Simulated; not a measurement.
# BSb, a composed functional: a self-consistent calculation at fixed positions

Program: an electronic-structure code (development build), plane waves with its own PAW datasets. The cell is a known structure type with other elements put in, at an estimated volume, with no exact symmetry. It was generated, and needn't be a real material.

## Input

Lengths are in Å, energies in eV and positions fractional. Keys for the starting density, mixing and convergence are left out.

```yaml
crystal:
  lattice:
    - [-0.09233665, 2.4847487, 2.54659541]
    - [2.50093456, 0.03670896, 2.41755079]
    - [2.61756482, 2.47233433, -0.07992129]
  atoms:
    - { symbol: B, position: [0.076547, 0.081889, 0.968794] }
    - { symbol: Sb, position: [0.186701, 0.351891, 0.198029] }
kpoints:
  mp_grid: { grid: [6, 6, 6], shift: [0.5, 0.5, 0.5] }
magnetization:
  spin_polarized: false
scf:
  occupations: { method: fermi_dirac, width: 0.0186 }
  lower_state_search: "off"
hamiltonian:
  pseudopotentials: { kind: paw }
  xc: { exchange: { pbe: 0.31, rpw86: 0.69 }, correlation: pbe }
basis:
  ecutwfc: 420
```

## Result

- Free energy: -6673.5165 eV per cell, -3336.7583 eV per atom (its zero depends on the PAW datasets)
- Energy extrapolated to zero smearing: -6673.5162 eV per cell
- Valence electrons: 18
- k-points at the start of the run: 108
- Spin: not polarised

Electrons near each atom are the smooth valence density's integral over a sphere (radii in Å: B 1.15, Sb 1.40). The spheres may overlap, only waves up to 11 Å⁻¹ are summed, and the values aren't ionic charges.

| Atom | Electrons |
|---|---|
| B 1 | 3.42 |
| Sb 2 | 13.74 |

Long-wave Fourier components of the smooth valence density, as the integral over the cell of the density times exp(-iG·r), in electrons:

| h k l | d, Å | Re | Im |
|---|---|---|---|
| 1 0 0 | 3.004 | 4.78 | -8.89 |
| 0 0 1 | 2.983 | 4.34 | -8.09 |
| 1 1 1 | 2.868 | 0.34 | 7.45 |
| 0 1 0 | 2.811 | -3.80 | -7.44 |
| 0 1 1 | 2.599 | -6.32 | 2.03 |
| 1 1 0 | 2.515 | -6.78 | 0.91 |
| 1 0 1 | 2.460 | -4.58 | -5.23 |
| 1 0 -1 | 1.886 | 5.81 | 0.13 |
| 1 1 2 | 1.796 | 4.81 | 1.82 |
| 1 -1 0 | 1.777 | 2.87 | 4.37 |
| 2 1 1 | 1.777 | 4.52 | 2.06 |
| 0 1 -1 | 1.741 | 2.97 | -4.17 |
| 1 2 1 | 1.738 | 4.09 | -2.69 |
| 0 1 2 | 1.592 | 0.02 | 4.22 |

This state isn't known to be the ground state.
